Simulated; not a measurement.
# BP, r2SCAN: a self-consistent calculation at fixed positions

Program: an electronic-structure code (development build), plane waves with its own PAW datasets. The system is an isolated atom, molecule or cluster in a periodic box.

## Input

Lengths are in Å, energies in eV and positions fractional. Keys for the starting density, mixing and convergence are left out.

```yaml
crystal:
  lattice:
    - [8.431323, 0.0, 0.0]
    - [0.0, 8.924659, 0.0]
    - [0.0, 0.0, 9.773852]
  atoms:
    - { symbol: B, position: [0.450017242, 0.537078758, 0.603404745], spin: 2.0 }
    - { symbol: P, position: [0.549982758, 0.462921242, 0.396595255], spin: 2.0 }
kpoints:
  mp_grid: { grid: [1, 1, 1], shift: [0.0, 0.0, 0.0] }
magnetization:
  spin_polarized: true
scf:
  occupations: { method: fermi_dirac }
hamiltonian:
  pseudopotentials: { kind: paw }
  xc: r2scan
basis:
  ecutwfc: 500
```

## Result

- Free energy: -908.3104 eV per cell, -454.1552 eV per atom (its zero depends on the PAW datasets)
- Energy extrapolated to zero smearing: -908.3078 eV per cell
- Valence electrons: 8
- k-points at the start of the run: 1
- Spin: collinear
- Total spin moment of the cell: about 2.0 μB

Electrons near each atom are the smooth valence density's integral over a sphere (radii in Å: B 1.15, P 1.39). The spheres may overlap, only waves up to 11 Å⁻¹ are summed, and the values aren't ionic charges. The spin moments are the program's own, from other spheres that don't overlap.

| Atom | Electrons | Spin moment, μB |
|---|---|---|
| B 1 | 1.98 | 0.05 |
| P 2 | 3.91 | 0.76 |

Long-wave Fourier components of the smooth valence density, as its integral over the cell times exp(-iG·r), in electrons:

| h k l | d, Å | Re | Im |
|---|---|---|---|
| 0 0 1 | 9.774 | -5.67 | -1.07 |
| 0 1 0 | 8.925 | -6.90 | -0.35 |
| 1 0 0 | 8.431 | -6.67 | 0.51 |
| 0 1 1 | 6.590 | 3.97 | 1.21 |
| 0 1 -1 | 6.590 | 5.85 | -0.63 |
| 1 0 1 | 6.384 | 6.02 | 0.49 |
| 1 0 -1 | 6.384 | 3.49 | -1.24 |
| 1 1 0 | 6.129 | 6.25 | -0.14 |
| 1 -1 0 | 6.129 | 5.28 | -0.74 |
| 1 1 1 | 5.192 | -4.77 | -0.67 |
| 1 1 -1 | 5.192 | -4.14 | 0.83 |
| 1 -1 1 | 5.192 | -5.66 | -0.17 |
| 1 -1 -1 | 5.192 | -1.91 | 1.30 |
| 0 0 2 | 4.887 | 1.32 | 1.19 |

This state isn't known to be the ground state.
